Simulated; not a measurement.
# GeBaGaH, revPBE: a self-consistent calculation at fixed positions

Program: an electronic-structure code (development build), plane waves with its own PAW datasets. The cell is strained, with displaced atoms. It was generated, and needn't be a real material.

## Input

Lengths are in Å, energies in eV and positions fractional. Keys for the starting density, mixing and convergence are left out.

```yaml
crystal:
  lattice:
    - [2.193537, 3.746914, -0.145992]
    - [-2.306572, 3.812175, -0.02728]
    - [-0.142132, -0.119775, 5.280931]
  atoms:
    - { symbol: Ge, position: [0.333981, 0.339072, 0.448592] }
    - { symbol: Ba, position: [0.001076, 0.012019, 0.002912] }
    - { symbol: Ga, position: [0.664505, 0.684373, 0.54466] }
    - { symbol: H, position: [0.661591, 0.670156, 0.875743] }
kpoints:
  mp_grid: { grid: [5, 5, 4], shift: [0.0, 0.0, 0.0] }
magnetization:
  spin_polarized: false
scf:
  occupations: { method: gaussian, width: 0.0831 }
  lower_state_search: "off"
hamiltonian:
  pseudopotentials: { kind: paw }
  xc: revpbe
basis:
  ecutwfc: 420
```

## Result

- Free energy: -14060.2603 eV per cell, -3515.0651 eV per atom (its zero depends on the PAW datasets)
- Energy extrapolated to zero smearing: -14060.2602 eV per cell
- Valence electrons: 38
- k-points at the start of the run: 51
- Spin: not polarised

Electrons near each atom are the smooth valence density's integral over a sphere (radii in Å: Ge 1.40, Ba 1.40, Ga 1.40, H 0.66). The spheres may overlap, only waves up to 11 Å⁻¹ are summed, and the values aren't ionic charges.

| Atom | Electrons |
|---|---|
| Ge 1 | 12.94 |
| Ba 2 | 7.37 |
| Ga 3 | 12.08 |
| H 4 | 0.68 |

Long-wave Fourier components of the smooth valence density, as its integral over the cell times exp(-iG·r), in electrons:

| h k l | d, Å | Re | Im |
|---|---|---|---|
| 0 0 1 | 5.271 | -15.1 | -0.24 |
| 0 1 0 | 3.916 | -5.43 | 0.34 |
| 1 0 0 | 3.809 | -6.29 | -0.10 |
| 1 1 0 | 3.775 | -6.61 | 0.35 |
| 1 0 -1 | 3.195 | 18.4 | 0.99 |
| 0 1 1 | 3.179 | 6.57 | 0.35 |
| 1 1 -1 | 3.139 | 7.64 | -1.52 |
| 0 1 -1 | 3.109 | 17.4 | -0.35 |
| 1 1 1 | 3.003 | 17.7 | -2.09 |
| 1 0 1 | 2.990 | 6.89 | 0.79 |
| 0 0 2 | 2.635 | 16.7 | 1.45 |
| 1 -1 0 | 2.247 | 17.6 | 1.34 |
| 1 0 -2 | 2.242 | -11.9 | 0.79 |
| 1 2 0 | 2.226 | 17.3 | -2.41 |

This state isn't known to be the ground state.
